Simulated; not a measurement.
# Ga2PtLi, RPBE: a self-consistent calculation at fixed positions

Program: an electronic-structure code (development build), plane waves with its own PAW datasets. The cell is a known structure type with other elements put in, at an estimated volume, with no exact symmetry. It was generated, and needn't be a real material.

## Input

Lengths are in Å, energies in eV and positions fractional. Keys for the starting density, mixing and convergence are left out.

```yaml
crystal:
  lattice:
    - [0.00201637, 3.15077882, 3.15400461]
    - [3.14771402, 0.00725853, 3.14876245]
    - [3.15069732, 3.14851896, 0.00427623]
  atoms:
    - { symbol: Ga, position: [0.219699, 0.273539, 0.263988] }
    - { symbol: Ga, position: [0.73739, 0.735136, 0.771529] }
    - { symbol: Pt, position: [0.538907, 0.540264, 0.438827] }
    - { symbol: Li, position: [0.044358, 0.978662, 0.031631] }
kpoints:
  mp_grid: { grid: [5, 5, 5], shift: [0.5, 0.5, 0.5] }
magnetization:
  spin_polarized: false
scf:
  occupations: { method: gaussian, width: 0.0147 }
  lower_state_search: "off"
hamiltonian:
  pseudopotentials: { kind: paw }
  xc: rpbe
basis:
  ecutwfc: 420
```

## Result

- Free energy: -20321.4331 eV per cell, -5080.3583 eV per atom (its zero depends on the PAW datasets)
- Energy extrapolated to zero smearing: -20321.4330 eV per cell
- Valence electrons: 47
- k-points at the start of the run: 63
- Spin: not polarised

Electrons near each atom are the smooth valence density's integral over a sphere (radii in Å: Ga 1.40, Pt 1.40, Li 1.40). The spheres may overlap, only waves up to 11 Å⁻¹ are summed, and the values aren't ionic charges.

| Atom | Electrons |
|---|---|
| Ga 1 | 12.12 |
| Ga 2 | 12.14 |
| Pt 3 | 17.06 |
| Li 4 | 2.93 |

Long-wave Fourier components of the smooth valence density, as its integral over the cell times exp(-iG·r), in electrons:

| h k l | d, Å | Re | Im |
|---|---|---|---|
| 1 1 1 | 3.640 | -9.84 | 0.72 |
| 1 0 0 | 3.637 | -9.24 | 2.67 |
| 0 0 1 | 3.633 | -9.26 | -5.28 |
| 0 1 0 | 3.629 | -12.6 | 3.55 |
| 1 1 0 | 3.149 | -6.61 | -7.71 |
| 0 1 1 | 3.148 | -5.18 | 3.94 |
| 1 0 1 | 3.146 | -5.60 | 0.25 |
| 2 1 1 | 2.229 | 23.2 | -1.59 |
| 1 1 2 | 2.227 | 23.4 | -0.51 |
| 1 0 -1 | 2.227 | 22.1 | -0.89 |
| 1 2 1 | 2.226 | 23.3 | -3.46 |
| 1 -1 0 | 2.224 | 23.5 | 1.81 |
| 0 1 -1 | 2.222 | 22.2 | -2.70 |
| 2 2 1 | 1.901 | -4.82 | 2.52 |

This state isn't known to be the ground state.
